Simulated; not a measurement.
# AuSc, revPBE: a self-consistent calculation at fixed positions

Program: an electronic-structure code (development build), plane waves with its own PAW datasets. The cell is a crystal's, with a point defect. It was generated, and needn't be a real material.

## Input

Lengths are in Å, energies in eV and positions fractional. Keys for the starting density, mixing and convergence are left out.

```yaml
crystal:
  lattice:
    - [3.42308, 0.011025, -0.003994]
    - [0.011025, 3.411058, -0.013327]
    - [-0.003994, -0.013327, 3.426313]
  atoms:
    - { symbol: Au, position: [0.983336, 0.009382, 0.957986] }
    - { symbol: Sc, position: [0.483957, 0.497581, 0.514061] }
kpoints:
  mp_grid: { grid: [5, 5, 5], shift: [0.0, 0.5, 0.5] }
magnetization:
  spin_polarized: false
scf:
  occupations: { method: fermi_dirac, width: 0.0935 }
  lower_state_search: "off"
hamiltonian:
  pseudopotentials: { kind: paw }
  xc: revpbe
basis:
  ecutwfc: 420
```

## Result

- Free energy: -15299.8834 eV per cell, -7649.9417 eV per atom (its zero depends on the PAW datasets)
- Energy extrapolated to zero smearing: -15299.8554 eV per cell
- Valence electrons: 30
- k-points at the start of the run: 63
- Spin: not polarised

Electrons near each atom are the smooth valence density's integral over a sphere (radii in Å: Au 1.40, Sc 1.40). The spheres may overlap, only waves up to 11 Å⁻¹ are summed, and the values aren't ionic charges.

| Atom | Electrons |
|---|---|
| Au 1 | 17.92 |
| Sc 2 | 9.48 |

Long-wave Fourier components of the smooth valence density, as its integral over the cell times exp(-iG·r), in electrons:

| h k l | d, Å | Re | Im |
|---|---|---|---|
| 0 0 1 | 3.426 | 5.65 | 4.06 |
| 1 0 0 | 3.423 | 6.02 | 0.66 |
| 0 1 0 | 3.411 | 6.04 | -0.88 |
| 0 1 -1 | 2.427 | 13.9 | -2.43 |
| 1 0 -1 | 2.424 | 14.2 | -0.52 |
| 1 1 0 | 2.424 | 14.4 | 1.02 |
| 1 0 1 | 2.419 | 13.7 | 3.41 |
| 1 -1 0 | 2.408 | 14.2 | 1.94 |
| 0 1 1 | 2.408 | 14.1 | 1.51 |
| 1 1 -1 | 1.986 | 2.71 | -2.31 |
| 1 -1 1 | 1.974 | 2.14 | 2.83 |
| 1 1 1 | 1.972 | 2.43 | 1.95 |
| 1 -1 -1 | 1.967 | 2.76 | -1.37 |
| 0 0 2 | 1.713 | 7.60 | 2.08 |

This state isn't known to be the ground state.
